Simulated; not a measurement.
# Pr2Si4, r2SCAN +U: a self-consistent calculation at fixed positions

Program: an electronic-structure code (development build), plane waves with its own PAW datasets. The cell is a known structure type with other elements put in, at an estimated volume. It was generated, and needn't be a real material.

## Input

Lengths are in Å, energies in eV and positions fractional. Keys for the starting density, mixing and convergence are left out.

```yaml
crystal:
  lattice:
    - [3.81182663, 6.60227498, 0.0]
    - [-1.90591331, 3.30113749, 0.0]
    - [0.0, 0.0, 4.43744066]
  atoms:
    - { symbol: Pr, position: [0.0, 0.0, 0.0], spin: 2.0 }
    - { symbol: Pr, position: [0.5, 0.0, 0.0], spin: -2.0 }
    - { symbol: Si, position: [0.16665, 0.3334, 0.5] }
    - { symbol: Si, position: [0.66665, 0.3334, 0.5] }
    - { symbol: Si, position: [0.3333, 0.6667, 0.5] }
    - { symbol: Si, position: [0.8333, 0.6667, 0.5] }
kpoints:
  mp_grid: { grid: [3, 5, 4], shift: [0.0, 0.0, 0.0] }
magnetization:
  spin_polarized: true
scf:
  occupations: { method: fermi_dirac }
hamiltonian:
  pseudopotentials: { kind: paw }
  xc: r2scan
  hubbard:
    projectors: all-electron-ortho-atomic
    sites: [{ species: Pr, l: f, u_eff: 5.64 }]
basis:
  ecutwfc: 500
```

## Result

- Free energy: -16455.6822 eV per cell, -2742.6137 eV per atom (its zero depends on the PAW datasets)
- Energy extrapolated to zero smearing: -16455.6417 eV per cell
- Valence electrons: 42
- k-points at the start of the run: 24
- Spin: collinear
- Total spin moment of the cell: about 0.0 μB

Electrons near each atom are the smooth valence density's integral over a sphere (radii in Å: Pr 1.40, Si 1.40). The spheres may overlap, only waves up to 11 Å⁻¹ are summed, and the values aren't ionic charges. The spin moments are the program's own, from other spheres that don't overlap.

| Atom | Electrons | Spin moment, μB |
|---|---|---|
| Pr 1 | 10.49 | 2.04 |
| Pr 2 | 10.49 | -2.04 |
| Si 3 | 3.99 | -0.01 |
| Si 4 | 3.99 | 0.01 |
| Si 5 | 3.99 | 0.01 |
| Si 6 | 3.99 | -0.01 |

Long-wave Fourier components of the smooth valence density, as the integral over the cell of the density times exp(-iG·r), in electrons:

| h k l | d, Å | Re | Im |
|---|---|---|---|
| 0 0 1 | 4.437 | 7.89 | 0.00 |
| 2 0 0 | 3.301 | 9.80 | 0.00 |
| 0 1 0 | 3.301 | 9.81 | 0.00 |
| 2 1 0 | 3.301 | 9.79 | 0.00 |
| 2 0 1 | 2.649 | 10.6 | 0.00 |
| 2 0 -1 | 2.649 | 10.6 | 0.00 |
| 0 1 1 | 2.649 | 10.5 | 0.00 |
| 0 1 -1 | 2.649 | 10.5 | 0.00 |
| 2 1 1 | 2.649 | 10.5 | 0.00 |
| 2 1 -1 | 2.649 | 10.5 | 0.00 |
| 0 0 2 | 2.219 | 7.08 | 0.00 |
| 2 -1 0 | 1.906 | 3.93 | 0.00 |
| 4 1 0 | 1.906 | 3.75 | 0.00 |
| 2 2 0 | 1.906 | 3.80 | 0.00 |

This state isn't known to be the ground state. An open f shell has many self-consistent states, and a run often ends in a higher one.
